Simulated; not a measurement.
# As2Mn2O7, PBE: a self-consistent calculation at fixed positions

Program: an electronic-structure code (development build), plane waves with its own PAW datasets. The cell matches entry 2104871 of the Crystallography Open Database, at 1.004 times its volume per atom.

## Input

Lengths are in Å, energies in eV and positions fractional. Keys for the starting density, mixing and convergence are left out.

```yaml
crystal:
  lattice:
    - [3.377333, 4.384064, 0.0]
    - [3.377333, -4.384064, 0.0]
    - [1.058682, 0.0, -4.688962]
  atoms:
    - { symbol: As, position: [0.77188, 0.77188, 0.4066] }
    - { symbol: As, position: [0.22812, 0.22812, 0.5934] }
    - { symbol: Mn, position: [0.69269, 0.30731, 0.0] }
    - { symbol: Mn, position: [0.30731, 0.69269, 0.0] }
    - { symbol: O, position: [0.6069, 0.6069, 0.7208] }
    - { symbol: O, position: [0.3931, 0.3931, 0.2792] }
    - { symbol: O, position: [0.0, 0.0, 0.5] }
    - { symbol: O, position: [0.6086, 0.926, 0.2164] }
    - { symbol: O, position: [0.074, 0.3914, 0.7836] }
    - { symbol: O, position: [0.3914, 0.074, 0.7836] }
    - { symbol: O, position: [0.926, 0.6086, 0.2164] }
kpoints:
  mp_grid: { grid: [4, 4, 4], shift: [0.0, 0.0, 0.5] }
magnetization:
  spin_polarized: false
scf:
  occupations: { method: fermi_dirac }
  lower_state_search: "off"
hamiltonian:
  pseudopotentials: { kind: paw }
  xc: pbe
basis:
  ecutwfc: 420
```

## Result

- Free energy: -21472.9700 eV per cell, -1952.0882 eV per atom (its zero depends on the PAW datasets)
- Energy extrapolated to zero smearing: -21472.7268 eV per cell
- Valence electrons: 102
- k-points at the start of the run: 20
- Spin: not polarised

Electrons near each atom are the smooth valence density's integral over a sphere (radii in Å: As 1.40, Mn 1.40, O 0.95). The spheres may overlap, only waves up to 11 Å⁻¹ are summed, and the values aren't ionic charges.

| Atom | Electrons |
|---|---|
| As 1 | 16.94 |
| As 2 | 16.94 |
| Mn 3 | 14.15 |
| Mn 4 | 14.15 |
| O 5 | 5.79 |
| O 6 | 5.79 |
| O 7 | 5.96 |
| O 8 | 5.77 |
| O 9 | 5.77 |
| O 10 | 5.77 |
| O 11 | 5.77 |

Long-wave Fourier components of the smooth valence density, as its integral over the cell times exp(-iG·r), in electrons:

| h k l | d, Å | Re | Im |
|---|---|---|---|
| 1 0 0 | 5.267 | -7.51 | 0.00 |
| 0 1 0 | 5.267 | -7.51 | 0.00 |
| 0 0 1 | 4.689 | 2.09 | 0.00 |
| 1 -1 0 | 4.384 | 12.2 | 0.00 |
| 1 0 1 | 3.856 | 2.60 | 0.00 |
| 0 1 1 | 3.856 | 2.60 | 0.00 |
| 1 1 0 | 3.294 | -9.72 | 0.00 |
| 1 0 -1 | 3.231 | -28.3 | 0.00 |
| 0 1 -1 | 3.231 | -28.3 | 0.00 |
| 1 -1 1 | 3.202 | -40.8 | 0.00 |
| 1 -1 -1 | 3.202 | -40.8 | 0.00 |
| 1 1 1 | 3.027 | 43.3 | 0.00 |
| 1 -2 0 | 2.672 | 15.4 | 0.00 |
| 2 -1 0 | 2.672 | 15.4 | 0.00 |

This state isn't known to be the ground state.
